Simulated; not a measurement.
# Sn2Te4, a composed functional: a self-consistent calculation at fixed positions

Program: an electronic-structure code (development build), plane waves with its own PAW datasets. The cell is disordered. It was generated, and needn't be a real material.

## Input

Lengths are in Å, energies in eV and positions fractional. Keys for the starting density, mixing and convergence are left out.

```yaml
crystal:
  lattice:
    - [6.155464, -0.017352, 0.2142]
    - [-0.713163, 6.500129, -0.771858]
    - [1.192478, 0.35429, 6.863303]
  atoms:
    - { symbol: Sn, position: [0.857524, 0.670798, 0.5884] }
    - { symbol: Sn, position: [0.316248, 0.370299, 0.640342] }
    - { symbol: Te, position: [0.574772, 0.605931, 0.176344] }
    - { symbol: Te, position: [0.92494, 0.155363, 0.333375] }
    - { symbol: Te, position: [0.750086, 0.163438, 0.862473] }
    - { symbol: Te, position: [0.220281, 0.848968, 0.929337] }
kpoints:
  mp_grid: { grid: [3, 3, 3], shift: [0.5, 0.5, 0.5] }
magnetization:
  spin_polarized: false
scf:
  occupations: { method: cold, width: 0.0753 }
  lower_state_search: "off"
hamiltonian:
  pseudopotentials: { kind: paw }
  xc: { exchange: r2scan, correlation: pbesol }
basis:
  ecutwfc: 500
```

## Result

- Free energy: -40108.2358 eV per cell, -6684.7060 eV per atom (its zero depends on the PAW datasets)
- Energy extrapolated to zero smearing: -40108.2366 eV per cell
- Valence electrons: 92
- k-points at the start of the run: 14
- Spin: not polarised

Electrons near each atom are the smooth valence density's integral over a sphere (radii in Å: Sn 1.40, Te 1.40). The spheres may overlap, only waves up to 11 Å⁻¹ are summed, and the values aren't ionic charges.

| Atom | Electrons |
|---|---|
| Sn 1 | 11.81 |
| Sn 2 | 11.82 |
| Te 3 | 13.84 |
| Te 4 | 13.85 |
| Te 5 | 13.82 |
| Te 6 | 13.83 |

Long-wave Fourier components of the smooth valence density, as its integral over the cell times exp(-iG·r), in electrons:

| h k l | d, Å | Re | Im |
|---|---|---|---|
| 0 0 1 | 6.814 | 3.17 | 7.61 |
| 0 1 0 | 6.528 | -1.75 | -1.75 |
| 1 0 0 | 5.998 | 5.12 | 11.1 |
| 1 0 1 | 5.020 | -2.51 | -2.69 |
| 0 1 -1 | 4.867 | 9.20 | 5.50 |
| 1 -1 0 | 4.656 | 8.63 | 6.01 |
| 0 1 1 | 4.575 | 14.4 | 10.2 |
| 1 -1 1 | 4.255 | -5.33 | -16.5 |
| 1 1 0 | 4.211 | 22.3 | -4.24 |
| 1 0 -1 | 4.117 | -18.9 | -5.38 |
| 1 1 1 | 3.752 | -0.91 | -17.9 |
| 1 -1 -1 | 3.533 | -29.2 | 9.51 |
| 1 1 -1 | 3.434 | 43.3 | -0.41 |
| 0 0 2 | 3.407 | -4.36 | 2.33 |

This state isn't known to be the ground state.
